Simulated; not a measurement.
# CeRhZn5, PBE: a self-consistent calculation at fixed positions

Program: an electronic-structure code (development build), plane waves with its own PAW datasets. The cell is a known structure type with other elements put in, then strained and with its atoms displaced. It was generated, and needn't be a real material.

## Input

Lengths are in Å, energies in eV and positions fractional. Keys for the starting density, mixing and convergence are left out.

```yaml
crystal:
  lattice:
    - [4.045226, 0.025327, 0.034293]
    - [0.025327, 4.112654, 0.02803]
    - [0.055443, 0.045317, 6.610399]
  atoms:
    - { symbol: Ce, position: [0.003595, 0.990484, 0.008103] }
    - { symbol: Rh, position: [0.014257, 0.97253, 0.455795] }
    - { symbol: Zn, position: [0.49876, 0.553675, 0.021371] }
    - { symbol: Zn, position: [0.03304, 0.51095, 0.297489] }
    - { symbol: Zn, position: [0.477888, 0.013125, 0.320701] }
    - { symbol: Zn, position: [0.01581, 0.48457, 0.674619] }
    - { symbol: Zn, position: [0.439503, 0.96029, 0.706959] }
kpoints:
  mp_grid: { grid: [5, 5, 3], shift: [0.5, 0.5, 0.0] }
magnetization:
  spin_polarized: false
scf:
  occupations: { method: fermi_dirac }
  lower_state_search: "off"
hamiltonian:
  pseudopotentials: { kind: paw }
  xc: pbe
basis:
  ecutwfc: 420
```

## Result

- Free energy: -29571.6228 eV per cell, -4224.5175 eV per atom (its zero depends on the PAW datasets)
- Energy extrapolated to zero smearing: -29571.5025 eV per cell
- Valence electrons: 89
- k-points at the start of the run: 38
- Spin: not polarised

Electrons near each atom are the smooth valence density's integral over a sphere (radii in Å: Ce 1.40, Rh 1.40, Zn 1.40). The spheres may overlap, only waves up to 11 Å⁻¹ are summed, and the values aren't ionic charges.

| Atom | Electrons |
|---|---|
| Ce 1 | 9.67 |
| Rh 2 | 17.05 |
| Zn 3 | 11.50 |
| Zn 4 | 11.98 |
| Zn 5 | 12.15 |
| Zn 6 | 11.49 |
| Zn 7 | 11.57 |

Long-wave Fourier components of the smooth valence density, as its integral over the cell times exp(-iG·r), in electrons:

| h k l | d, Å | Re | Im |
|---|---|---|---|
| 0 0 1 | 6.609 | -10.1 | -6.25 |
| 0 1 0 | 4.112 | 10.6 | 7.29 |
| 1 0 0 | 4.045 | 10.8 | -9.34 |
| 0 1 1 | 3.513 | -14.1 | -0.18 |
| 1 0 1 | 3.476 | -14.6 | 0.39 |
| 0 1 -1 | 3.470 | -13.2 | 2.79 |
| 1 0 -1 | 3.424 | -16.2 | 6.03 |
| 0 0 2 | 3.305 | -2.03 | 3.37 |
| 1 1 0 | 2.901 | -8.70 | -4.75 |
| 1 -1 0 | 2.866 | -10.5 | -0.43 |
| 1 1 1 | 2.678 | 18.6 | -5.01 |
| 1 1 -1 | 2.636 | 6.46 | 0.26 |
| 1 -1 1 | 2.632 | 11.7 | 1.05 |
| 1 -1 -1 | 2.627 | 14.1 | 8.44 |

This state isn't known to be the ground state.
